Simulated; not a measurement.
# Ir4Tm2, a composed functional: a self-consistent calculation at fixed positions

Program: an electronic-structure code (development build), plane waves with its own PAW datasets. The cell is a known structure type with other elements put in, at an estimated volume. It was generated, and needn't be a real material.

## Input

Lengths are in Å, energies in eV and positions fractional. Keys for the starting density, mixing and convergence are left out.

```yaml
crystal:
  lattice:
    - [0.0, 3.75178, 3.75178]
    - [3.75178, 0.0, 3.75178]
    - [3.75178, 3.75178, 0.0]
  atoms:
    - { symbol: Ir, position: [0.625, 0.625, 0.625] }
    - { symbol: Ir, position: [0.125, 0.625, 0.625] }
    - { symbol: Ir, position: [0.625, 0.625, 0.125] }
    - { symbol: Ir, position: [0.625, 0.125, 0.625] }
    - { symbol: Tm, position: [0.0, 0.0, 0.0] }
    - { symbol: Tm, position: [0.25, 0.25, 0.25] }
kpoints:
  mp_grid: { grid: [4, 4, 4], shift: [0.0, 0.0, 0.0] }
magnetization:
  spin_polarized: false
scf:
  occupations: { method: fermi_dirac, width: 0.1262 }
  lower_state_search: "off"
hamiltonian:
  pseudopotentials: { kind: paw }
  xc: { exchange: rpw86, correlation: lyp }
basis:
  ecutwfc: 420
```

## Result

- Free energy: -73935.6463 eV per cell, -12322.6077 eV per atom (its zero depends on the PAW datasets)
- Energy extrapolated to zero smearing: -73935.0578 eV per cell
- Valence electrons: 114
- k-points at the start of the run: 8
- Spin: not polarised

Electrons near each atom are the smooth valence density's integral over a sphere (radii in Å: Ir 1.40, Tm 1.40). The spheres may overlap, only waves up to 11 Å⁻¹ are summed, and the values aren't ionic charges.

| Atom | Electrons |
|---|---|
| Ir 1 | 16.26 |
| Ir 2 | 16.26 |
| Ir 3 | 16.26 |
| Ir 4 | 16.26 |
| Tm 5 | 21.04 |
| Tm 6 | 21.04 |

Long-wave Fourier components of the smooth valence density, as its integral over the cell times exp(-iG·r), in electrons:

| h k l | d, Å | Re | Im |
|---|---|---|---|
| 0 0 1 | 4.332 | 0.32 | -0.32 |
| 0 1 0 | 4.332 | 0.32 | -0.32 |
| 1 0 0 | 4.332 | 0.32 | -0.32 |
| 1 1 1 | 4.332 | 0.32 | 0.32 |
| 0 1 -1 | 2.653 | 29.0 | 0.00 |
| 1 0 -1 | 2.653 | 29.0 | 0.00 |
| 1 1 2 | 2.653 | 29.0 | 0.00 |
| 1 2 1 | 2.653 | 29.0 | 0.00 |
| 1 -1 0 | 2.653 | 29.0 | 0.00 |
| 2 1 1 | 2.653 | 29.0 | 0.00 |
| 0 1 2 | 2.262 | 22.9 | 22.9 |
| 0 2 1 | 2.262 | 22.9 | 22.9 |
| 1 0 2 | 2.262 | 22.9 | 22.9 |
| 1 1 -1 | 2.262 | 22.9 | -22.9 |

This state isn't known to be the ground state.
